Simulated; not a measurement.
# CNOSH3, a composed functional: a self-consistent calculation at fixed positions

Program: an electronic-structure code (development build), plane waves with its own PAW datasets. The system is an isolated atom, molecule or cluster in a periodic box.

## Input

Lengths are in Å, energies in eV and positions fractional. Keys for the starting density, mixing and convergence are left out.

```yaml
crystal:
  lattice:
    - [9.687249, 0.0, 0.0]
    - [0.0, 11.175287, 0.0]
    - [0.0, 0.0, 9.426457]
  atoms:
    - { symbol: C, position: [0.541063645, 0.393848517, 0.407419171] }
    - { symbol: "N", position: [0.592404165, 0.506754473, 0.409004596] }
    - { symbol: O, position: [0.511866367, 0.598341997, 0.410884469] }
    - { symbol: S, position: [0.492846322, 0.667492773, 0.559140401] }
    - { symbol: H, position: [0.616417023, 0.332507227, 0.432553852] }
    - { symbol: H, position: [0.441713931, 0.39227993, 0.394195165] }
    - { symbol: H, position: [0.383582977, 0.604819762, 0.605804835] }
kpoints:
  mp_grid: { grid: [1, 1, 1], shift: [0.0, 0.0, 0.0] }
magnetization:
  spin_polarized: false
scf:
  occupations: { method: fermi_dirac, width: 0.0676 }
  lower_state_search: "off"
hamiltonian:
  pseudopotentials: { kind: paw }
  xc: { exchange: slater, correlation: none }
basis:
  ecutwfc: 420
```

## Result

- Free energy: -2006.0619 eV per cell, -286.5803 eV per atom (its zero depends on the PAW datasets)
- Energy extrapolated to zero smearing: -2006.0619 eV per cell
- Valence electrons: 24
- k-points at the start of the run: 1
- Spin: not polarised

Electrons near each atom are the smooth valence density's integral over a sphere (radii in Å: C 1.06, N 1.02, O 0.95, S 1.32, H 0.66). The spheres may overlap, only waves up to 11 Å⁻¹ are summed, and the values aren't ionic charges.

| Atom | Electrons |
|---|---|
| C 1 | 4.70 |
| N 2 | 5.56 |
| O 3 | 6.08 |
| S 4 | 5.98 |
| H 5 | 0.92 |
| H 6 | 1.01 |
| H 7 | 0.75 |

Long-wave Fourier components of the smooth valence density, as its integral over the cell times exp(-iG·r), in electrons:

| h k l | d, Å | Re | Im |
|---|---|---|---|
| 0 1 0 | 11.175 | -17.4 | 5.39 |
| 1 0 0 | 9.687 | -21.2 | 3.59 |
| 0 0 1 | 9.427 | -19.5 | -6.18 |
| 1 1 0 | 7.320 | 16.3 | -8.35 |
| 1 -1 0 | 7.320 | 14.2 | 1.83 |
| 0 1 1 | 7.205 | 12.1 | 1.19 |
| 0 1 -1 | 7.205 | 16.0 | -10.4 |
| 1 0 1 | 6.756 | 19.8 | 2.60 |
| 1 0 -1 | 6.756 | 14.7 | -8.38 |
| 1 1 1 | 5.782 | -13.8 | 1.89 |
| 1 1 -1 | 5.782 | -12.7 | 12.1 |
| 1 -1 1 | 5.782 | -15.1 | -6.86 |
| 1 -1 -1 | 5.782 | -7.71 | 3.42 |
| 0 2 0 | 5.588 | 4.67 | -5.49 |

This state isn't known to be the ground state.
